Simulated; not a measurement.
# Fe2Si2O6, ωPBEh: a self-consistent calculation at fixed positions

Program: an electronic-structure code (development build), plane waves with its own PAW datasets. The cell is strained, with displaced atoms. It was generated, and needn't be a real material.

## Input

Lengths are in Å, energies in eV and positions fractional. Keys for the starting density, mixing and convergence are left out.

```yaml
crystal:
  lattice:
    - [-0.09159, 5.558535, -0.036426]
    - [5.040331, -2.863551, 0.012535]
    - [0.00281, 0.016591, -2.491024]
  atoms:
    - { symbol: Fe, position: [0.490708, 0.498343, 0.990163] }
    - { symbol: Fe, position: [0.999326, 0.499514, 0.996025] }
    - { symbol: Si, position: [0.99129, 0.994329, 0.996894] }
    - { symbol: Si, position: [0.507446, 0.001523, 0.515829] }
    - { symbol: O, position: [0.702844, 0.005587, 0.001673] }
    - { symbol: O, position: [0.305247, 0.005717, 0.99853] }
    - { symbol: O, position: [0.335655, 0.670671, 0.491157] }
    - { symbol: O, position: [0.65774, 0.325053, 0.498713] }
    - { symbol: O, position: [0.122168, 0.232089, 0.48171] }
    - { symbol: O, position: [0.888694, 0.76907, 0.489054] }
kpoints:
  mp_grid: { grid: [2, 2, 5], shift: [0, 0, 0] }
magnetization:
  spin_polarized: false
scf:
  occupations: { method: gaussian, width: 0.02 }
hamiltonian:
  pseudopotentials: { kind: paw }
  xc: wpbeh
basis:
  ecutwfc: 420
```

## Result

The hybrid ran on the mesh above. Its free energy and density were then corrected to a 4×4×7 mesh, by adding the change that a PBE run showed between the two meshes.

- Free energy: -13635.2574 eV per cell, -1363.5257 eV per atom (its zero depends on the PAW datasets)
- Valence electrons: 76
- k-points at the start of the run: 12
- Spin: not polarised

Electrons near each atom are the smooth valence density's integral over a sphere (radii in Å: Fe 1.40, Si 1.40, O 0.95). The spheres may overlap, only waves up to 11 Å⁻¹ are summed, and the values aren't ionic charges.

| Atom | Electrons |
|---|---|
| Fe 1 | 15.99 |
| Fe 2 | 16.00 |
| Si 3 | 8.49 |
| Si 4 | 9.29 |
| O 5 | 6.29 |
| O 6 | 6.23 |
| O 7 | 6.00 |
| O 8 | 6.01 |
| O 9 | 6.07 |
| O 10 | 6.09 |

Long-wave Fourier components of the smooth valence density, as the integral over the cell of the density times exp(-iG·r), in electrons:

| h k l | d, Å | Re | Im |
|---|---|---|---|
| 0 1 0 | 4.992 | -16.0 | -0.61 |
| 1 -1 0 | 4.925 | -0.78 | 0.41 |
| 1 0 0 | 4.787 | -1.13 | -0.86 |
| 1 -2 0 | 2.898 | 1.09 | -0.52 |
| 1 1 0 | 2.814 | 0.89 | 1.41 |
| 2 -1 0 | 2.778 | -10.0 | -1.42 |
| 0 2 0 | 2.496 | 17.2 | -0.32 |
| 0 0 1 | 2.491 | 12.3 | -0.05 |
| 2 -2 0 | 2.463 | 12.1 | 0.77 |
| 2 0 0 | 2.394 | 12.0 | 1.38 |
| 1 -1 1 | 2.232 | -3.28 | 0.53 |
| 0 1 1 | 2.231 | -8.93 | -1.07 |
| 0 1 -1 | 2.227 | -8.95 | 0.42 |
| 1 0 1 | 2.221 | -3.43 | -0.97 |

This state isn't known to be the ground state. Spin polarisation was switched off, and a magnetic state may lie much lower.
